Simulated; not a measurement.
# AuAsTb, r2SCAN: a self-consistent calculation at fixed positions

Program: an electronic-structure code (development build), plane waves with its own PAW datasets. The cell is a known structure type with other elements put in, then strained and with its atoms displaced. It was generated, and needn't be a real material.

## Input

Lengths are in Å, energies in eV and positions fractional. Keys for the starting density, mixing and convergence are left out.

```yaml
crystal:
  lattice:
    - [0.088495, 3.129943, 3.255609]
    - [3.33654, 0.015694, 3.32841]
    - [3.281958, 3.148162, 0.070275]
  atoms:
    - { symbol: Au, position: [0.262069, 0.29343, 0.243455] }
    - { symbol: As, position: [0.983579, 0.010135, 0.990573] }
    - { symbol: Tb, position: [0.49437, 0.551755, 0.463589] }
kpoints:
  mp_grid: { grid: [5, 5, 5], shift: [0.0, 0.0, 0.5] }
magnetization:
  spin_polarized: false
scf:
  occupations: { method: gaussian, width: 0.1927 }
  lower_state_search: standard
hamiltonian:
  pseudopotentials: { kind: paw }
  xc: r2scan
basis:
  ecutwfc: 500
```

## Result

- Free energy: -27981.6940 eV per cell, -9327.2313 eV per atom (its zero depends on the PAW datasets)
- Energy extrapolated to zero smearing: -27981.6518 eV per cell
- Valence electrons: 53
- k-points at the start of the run: 63
- Spin: not polarised

Electrons near each atom are the smooth valence density's integral over a sphere (radii in Å: Au 1.40, As 1.40, Tb 1.40). The spheres may overlap, only waves up to 11 Å⁻¹ are summed, and the values aren't ionic charges.

| Atom | Electrons |
|---|---|
| Au 1 | 18.14 |
| As 2 | 14.12 |
| Tb 3 | 16.96 |

Long-wave Fourier components of the smooth valence density, as its integral over the cell times exp(-iG·r), in electrons:

| h k l | d, Å | Re | Im |
|---|---|---|---|
| 1 1 1 | 3.778 | 2.13 | 15.2 |
| 0 1 0 | 3.753 | -5.05 | -9.75 |
| 0 0 1 | 3.674 | -1.07 | -16.0 |
| 1 0 0 | 3.646 | -3.03 | -12.9 |
| 0 1 1 | 3.263 | 10.7 | 1.65 |
| 1 1 0 | 3.255 | 10.6 | 1.18 |
| 1 0 1 | 3.131 | 9.62 | 5.21 |
| 1 2 1 | 2.356 | 24.5 | -8.20 |
| 1 1 2 | 2.271 | 25.1 | 0.50 |
| 0 1 -1 | 2.258 | 23.6 | -8.31 |
| 1 0 -1 | 2.255 | 25.2 | -2.36 |
| 2 1 1 | 2.255 | 24.6 | -1.82 |
| 1 -1 0 | 2.247 | 24.5 | 6.12 |
| 1 2 2 | 1.989 | -4.11 | -4.06 |

This state isn't known to be the ground state.
